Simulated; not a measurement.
# Lu2Bi4O8Br2, PBE: a self-consistent calculation at fixed positions

Program: an electronic-structure code (development build), plane waves with its own PAW datasets. The cell is a slab in vacuum. It was generated, and needn't be a real material.

## Input

Lengths are in Å, energies in eV and positions fractional. Keys for the starting density, mixing and convergence are left out.

```yaml
crystal:
  lattice:
    - [3.907108, 0.0, 0.0]
    - [0.086518, 9.248049, 0.0]
    - [0.0, 0.0, 22.35545955]
  atoms:
    - { symbol: Lu, position: [0.025343, 0.016519, 0.45289491] }
    - { symbol: Lu, position: [0.019598, 0.006217, 0.62906961] }
    - { symbol: Bi, position: [0.532547, 0.727617, 0.37323921] }
    - { symbol: Bi, position: [0.489479, 0.737696, 0.54905467] }
    - { symbol: Bi, position: [0.483978, 0.270862, 0.37164803] }
    - { symbol: Bi, position: [0.481951, 0.282314, 0.5363303] }
    - { symbol: O, position: [0.988496, 0.841093, 0.36769973] }
    - { symbol: O, position: [0.991439, 0.861439, 0.54459885] }
    - { symbol: O, position: [0.543329, 0.864397, 0.45891649] }
    - { symbol: O, position: [0.519826, 0.86254, 0.63230027] }
    - { symbol: O, position: [0.992282, 0.168712, 0.36783699] }
    - { symbol: O, position: [0.004214, 0.148859, 0.54306274] }
    - { symbol: O, position: [0.511186, 0.162373, 0.45436747] }
    - { symbol: O, position: [0.509136, 0.158248, 0.62734286] }
    - { symbol: Br, position: [0.992973, 0.500549, 0.45536302] }
    - { symbol: Br, position: [0.982772, 0.503691, 0.63003296] }
kpoints:
  mp_grid: { grid: [5, 2, 1], shift: [0.5, 0.5, 0.0] }
magnetization:
  spin_polarized: false
scf:
  occupations: { method: fermi_dirac }
hamiltonian:
  pseudopotentials: { kind: paw }
  xc: pbe
basis:
  ecutwfc: 420
```

## Result

- Free energy: -89162.5120 eV per cell, -5572.6570 eV per atom (its zero depends on the PAW datasets)
- Energy extrapolated to zero smearing: -89162.4373 eV per cell
- Valence electrons: 172
- k-points at the start of the run: 5
- Spin: not polarised

Electrons near each atom are the smooth valence density's integral over a sphere (radii in Å: Lu 1.40, Bi 1.40, O 0.95, Br 1.40). The spheres may overlap, only waves up to 11 Å⁻¹ are summed, and the values aren't ionic charges.

| Atom | Electrons |
|---|---|
| Lu 1 | 22.80 |
| Lu 2 | 22.77 |
| Bi 3 | 12.71 |
| Bi 4 | 12.69 |
| Bi 5 | 12.82 |
| Bi 6 | 12.70 |
| O 7 | 5.61 |
| O 8 | 5.66 |
| O 9 | 5.62 |
| O 10 | 5.59 |
| O 11 | 5.65 |
| O 12 | 5.65 |
| O 13 | 5.75 |
| O 14 | 5.53 |
| Br 15 | 6.04 |
| Br 16 | 5.96 |

Long-wave Fourier components of the smooth valence density, as its integral over the cell times exp(-iG·r), in electrons:

| h k l | d, Å | Re | Im |
|---|---|---|---|
| 0 0 1 | 22.355 | -140 | 0.56 |
| 0 0 2 | 11.178 | 65.6 | -0.15 |
| 0 1 0 | 9.248 | 54.0 | -4.41 |
| 0 1 1 | 8.546 | -45.8 | 13.6 |
| 0 1 -1 | 8.546 | -42.8 | -5.41 |
| 0 0 3 | 7.452 | 7.50 | -1.82 |
| 0 1 2 | 7.125 | 23.6 | -13.5 |
| 0 1 -2 | 7.125 | 18.4 | 6.84 |
| 0 1 3 | 5.803 | -0.45 | 1.79 |
| 0 1 -3 | 5.803 | 5.99 | 3.46 |
| 0 0 4 | 5.589 | -41.3 | 4.99 |
| 0 1 4 | 4.783 | -11.2 | 15.9 |
| 0 1 -4 | 4.783 | -18.2 | -20.7 |
| 0 2 0 | 4.624 | -5.06 | -2.21 |

This state isn't known to be the ground state.
